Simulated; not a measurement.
# FeBrO2, a composed functional +U: a self-consistent calculation at fixed positions

Program: an electronic-structure code (development build), plane waves with its own PAW datasets. The cell is a known structure type with other elements put in, at an estimated volume. It was generated, and needn't be a real material.

## Input

Lengths are in Å, energies in eV and positions fractional. Keys for the starting density, mixing and convergence are left out.

```yaml
crystal:
  lattice:
    - [3.20709598, 0.0, 0.0]
    - [-1.60354799, 2.77742755, 0.0]
    - [0.0, -1.85161534, 6.68190049]
  atoms:
    - { symbol: Fe, position: [0.5, 0.0, 0.5] }
    - { symbol: Br, position: [0.0, 0.0, 0.0] }
    - { symbol: O, position: [0.1155, 0.231, 0.3465] }
    - { symbol: O, position: [0.8845, 0.769, 0.6535] }
kpoints:
  mp_grid: { grid: [6, 7, 3], shift: [0.5, 0.0, 0.0] }
magnetization:
  spin_polarized: false
scf:
  occupations: { method: methfessel_paxton, width: 0.0722 }
  lower_state_search: "off"
hamiltonian:
  pseudopotentials: { kind: paw }
  xc:
    exchange: { pbe: { weight: 1.0, kappa: 0.648, mu: 0.1082 } }
    correlation: pbe
  hubbard:
    projectors: all-electron-ortho-atomic
    sites: [{ species: Fe, l: d, u_eff: 5.98 }]
basis:
  ecutwfc: 420
```

## Result

- Free energy: -8265.2779 eV per cell, -2066.3195 eV per atom (its zero depends on the PAW datasets)
- Energy extrapolated to zero smearing: -8265.2779 eV per cell
- Valence electrons: 35
- k-points at the start of the run: 63
- Spin: not polarised

Electrons near each atom are the smooth valence density's integral over a sphere (radii in Å: Fe 1.40, Br 1.40, O 0.95). The spheres may overlap, only waves up to 11 Å⁻¹ are summed, and the values aren't ionic charges.

| Atom | Electrons |
|---|---|
| Fe 1 | 15.53 |
| Br 2 | 5.71 |
| O 3 | 5.45 |
| O 4 | 5.45 |

Eigenvalues of the Hubbard occupation matrices (for one spin):

- Fe 1 3d: 0.17 0.17 0.91 0.97 0.98

Long-wave Fourier components of the smooth valence density, as its integral over the cell times exp(-iG·r), in electrons:

| h k l | d, Å | Re | Im |
|---|---|---|---|
| 0 0 1 | 6.682 | -15.4 | 0.00 |
| 0 0 2 | 3.341 | 11.9 | 0.00 |
| 1 0 0 | 2.751 | -2.43 | 0.00 |
| 1 -1 0 | 2.751 | -2.44 | 0.00 |
| 0 1 -1 | 2.751 | -2.43 | 0.00 |
| 1 0 -1 | 2.677 | 13.6 | 0.00 |
| 1 -1 1 | 2.677 | 13.6 | 0.00 |
| 0 1 0 | 2.677 | 13.6 | 0.00 |
| 0 1 -2 | 2.429 | 4.38 | 0.00 |
| 1 0 1 | 2.429 | 4.38 | 0.00 |
| 1 -1 -1 | 2.429 | 4.38 | 0.00 |
| 0 1 1 | 2.283 | -14.1 | 0.00 |
| 1 0 -2 | 2.283 | -14.1 | 0.00 |
| 1 -1 2 | 2.283 | -14.1 | 0.00 |

This state isn't known to be the ground state.
